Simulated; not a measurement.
# KB2O5Cu, a composed functional: a self-consistent calculation at fixed positions

Program: an electronic-structure code (development build), plane waves with its own PAW datasets. The cell is a known structure type with other elements put in, at an estimated volume. It was generated, and needn't be a real material.

## Input

Lengths are in Å, energies in eV and positions fractional. Keys for the starting density, mixing and convergence are left out.

```yaml
crystal:
  lattice:
    - [3.210674, 4.537521, 0.0]
    - [3.210674, -4.537521, 0.0]
    - [0.420561, 0.0, -3.909467]
  atoms:
    - { symbol: K, position: [0.0, 0.0, 0.0] }
    - { symbol: B, position: [0.4879, 0.8705, 0.6] }
    - { symbol: B, position: [0.1295, 0.5121, 0.4] }
    - { symbol: O, position: [0.238, 0.762, 0.5] }
    - { symbol: O, position: [0.5411, 0.0853, 0.757] }
    - { symbol: O, position: [0.9147, 0.4589, 0.243] }
    - { symbol: O, position: [0.6666, 0.7608, 0.535] }
    - { symbol: O, position: [0.2392, 0.3334, 0.465] }
    - { symbol: Cu, position: [0.5898, 0.4102, 0.5] }
kpoints:
  mp_grid: { grid: [2, 2, 3], shift: [0, 0, 0] }
magnetization:
  spin_polarized: false
scf:
  occupations: { method: fermi_dirac }
hamiltonian:
  pseudopotentials: { kind: paw }
  xc:
    exchange: pbe
    correlation: pbe
    exx: { coeff: 0.115, omega: 0.335 }
basis:
  ecutwfc: 420
```

## Result

The hybrid ran on the mesh above. Its free energy and density were then corrected to a 4×4×5 mesh, by adding the change that a PBE run showed between the two meshes.

- Free energy: -11314.7319 eV per cell, -1257.1924 eV per atom (its zero depends on the PAW datasets)
- Valence electrons: 64
- k-points at the start of the run: 6
- Spin: not polarised

Electrons near each atom are the smooth valence density's integral over a sphere (radii in Å: K 1.40, B 1.15, O 0.95, Cu 1.40). The spheres may overlap, only waves up to 11 Å⁻¹ are summed, and the values aren't ionic charges.

| Atom | Electrons |
|---|---|
| K 1 | 7.87 |
| B 2 | 5.53 |
| B 3 | 5.53 |
| O 4 | 6.01 |
| O 5 | 5.85 |
| O 6 | 5.85 |
| O 7 | 5.85 |
| O 8 | 5.85 |
| Cu 9 | 19.16 |

Long-wave Fourier components of the smooth valence density, as its integral over the cell times exp(-iG·r), in electrons:

| h k l | d, Å | Re | Im |
|---|---|---|---|
| 0 1 0 | 5.222 | -10.3 | -5.42 |
| 1 0 0 | 5.222 | -10.3 | 5.42 |
| 1 -1 0 | 4.537 | 4.25 | -10.2 |
| 0 0 1 | 3.909 | -27.0 | 0.00 |
| 0 1 1 | 3.270 | 18.8 | 12.1 |
| 1 0 1 | 3.270 | 18.8 | -12.1 |
| 1 1 0 | 3.192 | 8.26 | 0.00 |
| 0 1 -1 | 3.006 | 20.2 | -8.39 |
| 1 0 -1 | 3.006 | 20.2 | 8.39 |
| 1 -1 1 | 2.962 | -2.97 | 7.32 |
| 1 -1 -1 | 2.962 | -2.97 | 7.32 |
| 1 -2 0 | 2.734 | 6.16 | 13.7 |
| 2 -1 0 | 2.734 | 6.16 | 13.7 |
| 1 1 1 | 2.613 | -9.63 | 0.00 |

This state isn't known to be the ground state.
